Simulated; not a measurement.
# Ta, a composed functional: a self-consistent calculation at fixed positions

Program: an electronic-structure code (development build), plane waves with its own PAW datasets. The cell is a known structure type with other elements put in, at an estimated volume. It was generated, and needn't be a real material.

## Input

Lengths are in Å, energies in eV and positions fractional. Keys for the starting density, mixing and convergence are left out.

```yaml
crystal:
  lattice:
    - [-1.667867, 1.667867, 1.667867]
    - [1.667867, -1.667867, 1.667867]
    - [1.667867, 1.667867, -1.667867]
  atoms:
    - { symbol: Ta, position: [0.0, 0.0, 0.0] }
kpoints:
  mp_grid: { grid: [5, 5, 5], shift: [0, 0, 0] }
magnetization:
  spin_polarized: false
scf:
  occupations: { method: cold, width: 0.2128 }
hamiltonian:
  pseudopotentials: { kind: paw }
  xc:
    exchange: pbe
    correlation: pbe
    exx: [{ coeff: 0.187, omega: 1.089 }, { coeff: 0.108 }]
basis:
  ecutwfc: 420
```

## Result

The hybrid ran on the mesh above. Its free energy and density were then corrected to a 7×7×7 mesh, by adding the change that a PBE run showed between the two meshes.

- Free energy: -9931.5633 eV per cell, -9931.5633 eV per atom (its zero depends on the PAW datasets)
- Valence electrons: 13
- k-points at the start of the run: 10
- Spin: not polarised

Electrons near each atom are the smooth valence density's integral over a sphere (radii in Å: Ta 1.40). The spheres may overlap, only waves up to 11 Å⁻¹ are summed, and the values aren't ionic charges.

| Atom | Electrons |
|---|---|
| Ta 1 | 11.25 |

Long-wave Fourier components of the smooth valence density, as its integral over the cell times exp(-iG·r), in electrons:

| h k l | d, Å | Re | Im |
|---|---|---|---|
| 0 0 1 | 2.359 | 4.60 | 0.00 |
| 0 1 0 | 2.359 | 4.60 | 0.00 |
| 0 1 -1 | 2.359 | 4.60 | 0.00 |
| 1 0 0 | 2.359 | 4.60 | 0.00 |
| 1 0 -1 | 2.359 | 4.60 | 0.00 |
| 1 -1 0 | 2.359 | 4.60 | 0.00 |
| 1 1 -1 | 1.668 | 2.24 | 0.00 |
| 1 -1 1 | 1.668 | 2.24 | 0.00 |
| 1 -1 -1 | 1.668 | 2.24 | 0.00 |
| 0 1 1 | 1.362 | 1.05 | 0.00 |
| 0 1 -2 | 1.362 | 1.05 | 0.00 |
| 0 2 -1 | 1.362 | 1.05 | 0.00 |
| 1 0 1 | 1.362 | 1.05 | 0.00 |
| 1 0 -2 | 1.362 | 1.05 | 0.00 |

This state isn't known to be the ground state.
